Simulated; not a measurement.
# Sr2Ru2O4, PBE with spin-orbit coupling: a self-consistent calculation at fixed positions

Program: an electronic-structure code (development build), plane waves with its own PAW datasets. The cell is a known structure type with other elements put in, at an estimated volume. It was generated, and needn't be a real material.

## Input

Lengths are in Å, energies in eV and positions fractional. Keys for the starting density, mixing and convergence are left out.

```yaml
crystal:
  lattice:
    - [3.634118, 0.0, 0.0]
    - [1.817059, -8.302351, 0.0]
    - [0.0, 0.0, -3.973072]
  atoms:
    - { symbol: Sr, position: [0.331, 0.338, 0.75] }
    - { symbol: Sr, position: [0.669, 0.662, 0.25] }
    - { symbol: Ru, position: [0.061, 0.878, 0.75], spin: 2, spin_axis: [1.0, 0.0, 0.0] }
    - { symbol: Ru, position: [0.939, 0.122, 0.25], spin: 2, spin_axis: [1.0, 0.0, 0.0] }
    - { symbol: O, position: [0.945, 0.11, 0.75] }
    - { symbol: O, position: [0.055, 0.89, 0.25] }
    - { symbol: O, position: [0.181, 0.638, 0.75] }
    - { symbol: O, position: [0.819, 0.362, 0.25] }
kpoints:
  mp_grid: { grid: [5, 2, 5], shift: [0.0, 0.0, 0.0] }
magnetization:
  noncollinear: true
  spin_orbit: true
scf:
  occupations: { method: gaussian, width: 0.2502 }
hamiltonian:
  pseudopotentials: { kind: paw_fr }
  xc: pbe
basis:
  ecutwfc: 420
```

## Result

- Free energy: -21121.6675 eV per cell, -2640.2084 eV per atom (its zero depends on the PAW datasets)
- Energy extrapolated to zero smearing: -21121.5783 eV per cell
- Valence electrons: 76
- k-points at the start of the run: 18
- Spin: spinor wavefunctions
- Total spin moment of the cell: about (3.0, 0.1, 0.0) μB

Electrons near each atom are the smooth valence density's integral over a sphere (radii in Å: Sr 1.40, Ru 1.40, O 0.95). The spheres may overlap, only waves up to 11 Å⁻¹ are summed, and the values aren't ionic charges. The spin moments are the program's own, under a smooth weight round each atom that overlaps its neighbours', so an atom can show some of a neighbour's spin and they needn't add up to the total.

| Atom | Electrons | Spin moment (x, y, z), μB |
|---|---|---|
| Sr 1 | 8.12 | 0.00, 0.00, 0.00 |
| Sr 2 | 8.12 | 0.00, 0.00, 0.00 |
| Ru 3 | 15.61 | 1.06, 0.04, 0.00 |
| Ru 4 | 15.61 | 1.06, 0.04, 0.00 |
| O 5 | 5.80 | 0.33, 0.01, 0.00 |
| O 6 | 5.80 | 0.33, 0.01, 0.00 |
| O 7 | 5.66 | 0.15, 0.01, 0.00 |
| O 8 | 5.66 | 0.15, 0.01, 0.00 |

Long-wave Fourier components of the smooth valence density, as its integral over the cell times exp(-iG·r), in electrons:

| h k l | d, Å | Re | Im |
|---|---|---|---|
| 0 1 0 | 8.302 | 13.5 | 0.00 |
| 0 2 0 | 4.151 | -4.63 | 0.00 |
| 0 1 1 | 3.584 | -7.23 | 0.00 |
| 0 1 -1 | 3.584 | 7.23 | 0.00 |
| 1 0 0 | 3.550 | 27.9 | 0.00 |
| 1 1 0 | 3.550 | 27.9 | 0.00 |
| 1 2 0 | 3.038 | 13.0 | 0.00 |
| 1 -1 0 | 3.038 | 13.0 | 0.00 |
| 0 2 1 | 2.870 | -9.30 | 0.00 |
| 0 2 -1 | 2.870 | 9.30 | 0.00 |
| 0 3 0 | 2.768 | -0.40 | 0.00 |
| 1 0 1 | 2.647 | 18.0 | 0.00 |
| 1 0 -1 | 2.647 | -18.0 | 0.00 |
| 1 1 1 | 2.647 | -18.0 | 0.00 |

This state isn't known to be the ground state.
